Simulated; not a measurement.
# Y3Tl4, PBE: a self-consistent calculation at fixed positions

Program: an electronic-structure code (development build), plane waves with its own PAW datasets. The cell is a crystal's, with a point defect. It was generated, and needn't be a real material.

## Input

Lengths are in Å, energies in eV and positions fractional. Keys for the starting density, mixing and convergence are left out.

```yaml
crystal:
  lattice:
    - [7.722631, 3.855793, 0.026007]
    - [0.01468, 7.682227, -0.00973]
    - [0.015436, -0.004865, 3.863077]
  atoms:
    - { symbol: "Y", position: [0.259899, 0.625764, 0.475741] }
    - { symbol: "Y", position: [0.723436, 0.359293, 0.50534] }
    - { symbol: "Y", position: [0.705783, 0.890836, 0.544579] }
    - { symbol: Tl, position: [0.968094, 0.979515, 0.009231] }
    - { symbol: Tl, position: [0.026846, 0.513142, 0.03451] }
    - { symbol: Tl, position: [0.498805, 0.234611, 0.017308] }
    - { symbol: Tl, position: [0.499722, 0.743564, 0.933707] }
kpoints:
  mp_grid: { grid: [3, 3, 5], shift: [0.0, 0.0, 0.0] }
magnetization:
  spin_polarized: false
scf:
  occupations: { method: fermi_dirac }
  lower_state_search: "off"
hamiltonian:
  pseudopotentials: { kind: paw }
  xc: pbe
basis:
  ecutwfc: 420
```

## Result

- Free energy: -57323.4893 eV per cell, -8189.0699 eV per atom (its zero depends on the PAW datasets)
- Energy extrapolated to zero smearing: -57323.3942 eV per cell
- Valence electrons: 85
- k-points at the start of the run: 23
- Spin: not polarised

Electrons near each atom are the smooth valence density's integral over a sphere (radii in Å: Y 1.40, Tl 1.40). The spheres may overlap, only waves up to 11 Å⁻¹ are summed, and the values aren't ionic charges.

| Atom | Electrons |
|---|---|
| Y 1 | 8.80 |
| Y 2 | 8.79 |
| Y 3 | 8.85 |
| Tl 4 | 11.33 |
| Tl 5 | 11.28 |
| Tl 6 | 11.38 |
| Tl 7 | 11.38 |

Long-wave Fourier components of the smooth valence density, as its integral over the cell times exp(-iG·r), in electrons:

| h k l | d, Å | Re | Im |
|---|---|---|---|
| 1 0 0 | 7.715 | -5.21 | 9.27 |
| 1 1 0 | 6.888 | 6.39 | 13.2 |
| 0 1 0 | 6.867 | -4.56 | 7.68 |
| 2 1 0 | 4.282 | 4.63 | 2.78 |
| 1 -1 0 | 4.266 | -7.03 | 8.09 |
| 0 0 1 | 3.863 | 14.2 | 1.27 |
| 2 0 0 | 3.857 | 15.0 | -4.31 |
| 1 2 0 | 3.841 | 13.6 | 0.99 |
| 1 0 1 | 3.465 | 0.28 | -10.3 |
| 2 2 0 | 3.444 | 3.51 | -5.95 |
| 1 0 -1 | 3.443 | 6.13 | -0.42 |
| 0 2 0 | 3.433 | -0.19 | 4.12 |
| 0 1 -1 | 3.375 | 8.05 | -4.87 |
| 1 1 1 | 3.371 | -1.00 | 0.38 |

This state isn't known to be the ground state.
